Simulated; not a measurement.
# Ba2YOsO6, r2SCAN with spin-orbit coupling: a self-consistent calculation at fixed positions

Program: an electronic-structure code (development build), plane waves with its own PAW datasets. The cell is a known structure type with other elements put in, at an estimated volume. It was generated, and needn't be a real material.

## Input

Lengths are in Å, energies in eV and positions fractional. Keys for the starting density, mixing and convergence are left out.

```yaml
crystal:
  lattice:
    - [0.0, 4.182557, 4.182557]
    - [4.182557, 0.0, 4.182557]
    - [4.182557, 4.182557, 0.0]
  atoms:
    - { symbol: Ba, position: [0.25, 0.25, 0.25] }
    - { symbol: Ba, position: [0.75, 0.75, 0.75] }
    - { symbol: "Y", position: [0.5, 0.5, 0.5] }
    - { symbol: Os, position: [0.0, 0.0, 0.0] }
    - { symbol: O, position: [0.767, 0.233, 0.233] }
    - { symbol: O, position: [0.233, 0.767, 0.233] }
    - { symbol: O, position: [0.233, 0.767, 0.767] }
    - { symbol: O, position: [0.767, 0.233, 0.767] }
    - { symbol: O, position: [0.233, 0.233, 0.767] }
    - { symbol: O, position: [0.767, 0.767, 0.233] }
kpoints:
  mp_grid: { grid: [4, 4, 4], shift: [0.0, 0.0, 0.0] }
magnetization:
  noncollinear: true
  spin_orbit: true
scf:
  occupations: { method: fermi_dirac }
hamiltonian:
  pseudopotentials: { kind: paw_fr }
  xc: r2scan
basis:
  ecutwfc: 500
```

## Result

- Free energy: -30553.0746 eV per cell, -3055.3075 eV per atom (its zero depends on the PAW datasets)
- Energy extrapolated to zero smearing: -30552.9914 eV per cell
- Valence electrons: 83
- k-points at the start of the run: 8
- Spin: spinor wavefunctions, with every site's spin moment under 0.01 μB

Electrons near each atom are the smooth valence density's integral over a sphere (radii in Å: Ba 1.40, Y 1.40, Os 1.40, O 0.95). The spheres may overlap, only waves up to 11 Å⁻¹ are summed, and the values aren't ionic charges.

| Atom | Electrons |
|---|---|
| Ba 1 | 7.36 |
| Ba 2 | 7.36 |
| Y 3 | 9.14 |
| Os 4 | 15.62 |
| O 5 | 5.75 |
| O 6 | 5.75 |
| O 7 | 5.75 |
| O 8 | 5.75 |
| O 9 | 5.75 |
| O 10 | 5.75 |

Long-wave Fourier components of the smooth valence density, as its integral over the cell times exp(-iG·r), in electrons:

| h k l | d, Å | Re | Im |
|---|---|---|---|
| 0 0 1 | 4.830 | 8.00 | 0.00 |
| 0 1 0 | 4.830 | 8.00 | 0.00 |
| 1 0 0 | 4.830 | 8.00 | 0.00 |
| 1 1 1 | 4.830 | 8.00 | 0.00 |
| 0 1 1 | 4.183 | 18.4 | 0.00 |
| 1 0 1 | 4.183 | 18.4 | 0.00 |
| 1 1 0 | 4.183 | 18.4 | 0.00 |
| 0 1 -1 | 2.958 | 11.9 | 0.00 |
| 1 0 -1 | 2.958 | 11.9 | 0.00 |
| 1 1 2 | 2.958 | 11.9 | 0.00 |
| 1 2 1 | 2.958 | 11.9 | 0.00 |
| 1 -1 0 | 2.958 | 11.9 | 0.00 |
| 2 1 1 | 2.958 | 11.9 | 0.00 |
| 0 1 2 | 2.522 | 2.25 | 0.00 |

A later search on this cell and these settings reached a state 44 meV per atom lower, so the state above isn't the ground state.
